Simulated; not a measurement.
# O3CN2SH4, r2SCAN: a self-consistent calculation at fixed positions

Program: an electronic-structure code (development build), plane waves with its own PAW datasets. The system is an isolated atom, molecule or cluster in a periodic box.

## Input

Lengths are in Å, energies in eV and positions fractional. Keys for the starting density, mixing and convergence are left out.

```yaml
crystal:
  lattice:
    - [12.531046, 0.0, 0.0]
    - [0.0, 11.445481, 0.0]
    - [0.0, 0.0, 12.583807]
  atoms:
    - { symbol: O, position: [0.510302533, 0.514704031, 0.614632853] }
    - { symbol: C, position: [0.401698133, 0.489003689, 0.595109834] }
    - { symbol: O, position: [0.377554931, 0.442831052, 0.490005835] }
    - { symbol: "N", position: [0.47650464, 0.43081909, 0.440786741] }
    - { symbol: "N", position: [0.51560882, 0.543742522, 0.411093171] }
    - { symbol: O, position: [0.60298095, 0.529524646, 0.348046376] }
    - { symbol: S, position: [0.546733051, 0.617338201, 0.527742736] }
    - { symbol: H, position: [0.349511796, 0.56064656, 0.611743803] }
    - { symbol: H, position: [0.379002127, 0.415230638, 0.651953624] }
    - { symbol: H, position: [0.459771895, 0.382661799, 0.370642739] }
    - { symbol: H, position: [0.650488204, 0.474089009, 0.389706236] }
kpoints:
  mp_grid: { grid: [1, 1, 1], shift: [0.0, 0.0, 0.0] }
magnetization:
  spin_polarized: false
scf:
  occupations: { method: fermi_dirac, width: 0.0706 }
  lower_state_search: "off"
hamiltonian:
  pseudopotentials: { kind: paw }
  xc: r2scan
basis:
  ecutwfc: 500
```

## Result

- Free energy: -3688.1839 eV per cell, -335.2894 eV per atom (its zero depends on the PAW datasets)
- Energy extrapolated to zero smearing: -3688.1839 eV per cell
- Valence electrons: 42
- k-points at the start of the run: 1
- Spin: not polarised

Electrons near each atom are the smooth valence density's integral over a sphere (radii in Å: O 0.95, C 1.06, N 1.02, S 1.32, H 0.66). The spheres may overlap, only waves up to 11 Å⁻¹ are summed, and the values aren't ionic charges.

| Atom | Electrons |
|---|---|
| O 1 | 5.91 |
| C 2 | 4.84 |
| O 3 | 5.95 |
| N 4 | 5.56 |
| N 5 | 5.59 |
| O 6 | 5.98 |
| S 7 | 5.99 |
| H 8 | 0.92 |
| H 9 | 0.84 |
| H 10 | 0.89 |
| H 11 | 0.95 |

Long-wave Fourier components of the smooth valence density, as its integral over the cell times exp(-iG·r), in electrons:

| h k l | d, Å | Re | Im |
|---|---|---|---|
| 0 0 1 | 12.584 | -33.9 | -2.42 |
| 1 0 0 | 12.531 | -35.8 | -1.86 |
| 0 1 0 | 11.445 | -37.5 | 1.54 |
| 1 0 1 | 8.879 | 33.5 | 4.71 |
| 1 0 -1 | 8.879 | 24.5 | 0.89 |
| 0 1 1 | 8.467 | 29.7 | 1.26 |
| 0 1 -1 | 8.467 | 30.4 | -3.31 |
| 1 1 0 | 8.451 | 28.2 | 0.08 |
| 1 -1 0 | 8.451 | 35.7 | 3.51 |
| 1 1 1 | 7.016 | -26.3 | -2.76 |
| 1 1 -1 | 7.016 | -18.5 | -0.17 |
| 1 -1 1 | 7.016 | -33.6 | -6.22 |
| 1 -1 -1 | 7.016 | -24.0 | -1.78 |
| 0 0 2 | 6.292 | 15.6 | 2.59 |

This state isn't known to be the ground state.
